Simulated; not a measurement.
# CH2Cl, revPBE: a self-consistent calculation at fixed positions

Program: an electronic-structure code (development build), plane waves with its own PAW datasets. The system is an isolated atom, molecule or cluster in a periodic box.

## Input

Lengths are in Å, energies in eV and positions fractional. Keys for the starting density, mixing and convergence are left out.

```yaml
crystal:
  lattice:
    - [11.460694, 0.0, 0.0]
    - [0.0, 11.46603, 0.0]
    - [0.0, 0.0, 10.569304]
  atoms:
    - { symbol: C, position: [0.513956198, 0.485690576, 0.452679052], spin: 1.0 }
    - { symbol: H, position: [0.553733306, 0.402719376, 0.480667239] }
    - { symbol: H, position: [0.420587336, 0.477702491, 0.485500494] }
    - { symbol: Cl, position: [0.579412664, 0.597280624, 0.547320948] }
kpoints:
  mp_grid: { grid: [1, 1, 1], shift: [0.0, 0.0, 0.0] }
magnetization:
  spin_polarized: true
scf:
  occupations: { method: fermi_dirac }
hamiltonian:
  pseudopotentials: { kind: paw }
  xc: revpbe
basis:
  ecutwfc: 420
```

## Result

- Free energy: -1364.8909 eV per cell, -341.2227 eV per atom (its zero depends on the PAW datasets)
- Energy extrapolated to zero smearing: -1364.8908 eV per cell
- Valence electrons: 13
- k-points at the start of the run: 1
- Spin: collinear
- Total spin moment of the cell: about 1.0 μB

Electrons near each atom are the smooth valence density's integral over a sphere (radii in Å: C 1.06, H 0.66, Cl 1.28). The spheres may overlap, only waves up to 11 Å⁻¹ are summed, and the values aren't ionic charges. The spin moments are the program's own, from other spheres that don't overlap.

| Atom | Electrons | Spin moment, μB |
|---|---|---|
| C 1 | 4.02 | 0.17 |
| H 2 | 0.87 | 0.01 |
| H 3 | 0.83 | 0.01 |
| Cl 4 | 6.29 | 0.07 |

Long-wave Fourier components of the smooth valence density, as its integral over the cell times exp(-iG·r), in electrons:

| h k l | d, Å | Re | Im |
|---|---|---|---|
| 0 1 0 | 11.466 | -11.0 | 2.89 |
| 1 0 0 | 11.461 | -11.4 | 3.43 |
| 0 0 1 | 10.569 | -11.8 | 0.60 |
| 1 1 0 | 8.106 | 8.14 | -4.99 |
| 1 -1 0 | 8.106 | 11.4 | -0.35 |
| 0 1 1 | 7.771 | 8.83 | -2.82 |
| 0 1 -1 | 7.771 | 11.3 | -2.31 |
| 1 0 1 | 7.770 | 9.63 | -3.44 |
| 1 0 -1 | 7.770 | 11.2 | -2.73 |
| 1 1 1 | 6.432 | -5.78 | 4.04 |
| 1 1 -1 | 6.432 | -9.10 | 4.87 |
| 1 -1 1 | 6.432 | -10.8 | 0.91 |
| 1 -1 -1 | 6.432 | -9.91 | -0.22 |
| 0 2 0 | 5.733 | 6.47 | -3.83 |

This state isn't known to be the ground state.
